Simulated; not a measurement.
# S4Mn4Na4, r2SCAN: a self-consistent calculation at fixed positions

Program: an electronic-structure code (development build), plane waves with its own PAW datasets. The cell is disordered. It was generated, and needn't be a real material.

## Input

Lengths are in Å, energies in eV and positions fractional. Keys for the starting density, mixing and convergence are left out.

```yaml
crystal:
  lattice:
    - [6.477152, -0.499674, 0.862862]
    - [0.213451, 5.878277, 0.531871]
    - [0.702967, -0.161541, 7.409043]
  atoms:
    - { symbol: S, position: [0.753122, 0.024806, 0.460169] }
    - { symbol: S, position: [0.749525, 0.196683, 0.010155] }
    - { symbol: S, position: [0.919247, 0.056102, 0.716994] }
    - { symbol: S, position: [0.556819, 0.427586, 0.816751] }
    - { symbol: Mn, position: [0.298925, 0.08576, 0.785465] }
    - { symbol: Mn, position: [0.203115, 0.502414, 0.069185] }
    - { symbol: Mn, position: [0.106651, 0.933431, 0.227178] }
    - { symbol: Mn, position: [0.993619, 0.612865, 0.777396] }
    - { symbol: Na, position: [0.861456, 0.496509, 0.426789] }
    - { symbol: Na, position: [0.396868, 0.732594, 0.502543] }
    - { symbol: Na, position: [0.432665, 0.250826, 0.329813] }
    - { symbol: Na, position: [0.633012, 0.725322, 0.079535] }
kpoints:
  mp_grid: { grid: [3, 3, 3], shift: [0.5, 0.5, 0.5] }
magnetization:
  spin_polarized: false
scf:
  occupations: { method: fermi_dirac }
  lower_state_search: "off"
hamiltonian:
  pseudopotentials: { kind: paw }
  xc: r2scan
basis:
  ecutwfc: 500
```

## Result

- Free energy: -25178.1364 eV per cell, -2098.1780 eV per atom (its zero depends on the PAW datasets)
- Energy extrapolated to zero smearing: -25177.8531 eV per cell
- Valence electrons: 120
- k-points at the start of the run: 14
- Spin: not polarised

Electrons near each atom are the smooth valence density's integral over a sphere (radii in Å: S 1.32, Mn 1.40, Na 1.40). The spheres may overlap, only waves up to 11 Å⁻¹ are summed, and the values aren't ionic charges.

| Atom | Electrons |
|---|---|
| S 1 | 5.22 |
| S 2 | 5.12 |
| S 3 | 5.12 |
| S 4 | 5.16 |
| Mn 5 | 13.81 |
| Mn 6 | 13.87 |
| Mn 7 | 13.83 |
| Mn 8 | 13.85 |
| Na 9 | 8.26 |
| Na 10 | 8.29 |
| Na 11 | 8.30 |
| Na 12 | 8.27 |

Long-wave Fourier components of the smooth valence density, as its integral over the cell times exp(-iG·r), in electrons:

| h k l | d, Å | Re | Im |
|---|---|---|---|
| 0 0 1 | 7.228 | 8.89 | 0.97 |
| 1 0 0 | 6.377 | 9.80 | -15.9 |
| 0 1 0 | 5.885 | -3.41 | 6.22 |
| 1 0 1 | 5.439 | 2.88 | -5.31 |
| 0 1 1 | 4.753 | -4.82 | -1.92 |
| 1 -1 0 | 4.427 | -2.83 | -16.0 |
| 0 1 -1 | 4.395 | -9.85 | 1.87 |
| 1 0 -1 | 4.317 | 5.01 | -11.8 |
| 1 1 0 | 4.229 | -5.16 | 4.46 |
| 1 1 1 | 4.037 | -1.46 | -5.02 |
| 1 -1 1 | 3.953 | 14.2 | -2.03 |
| 1 -1 -1 | 3.619 | -1.27 | 14.0 |
| 0 0 2 | 3.614 | -12.2 | 4.52 |
| 1 0 2 | 3.507 | -21.0 | 13.0 |

This state isn't known to be the ground state.
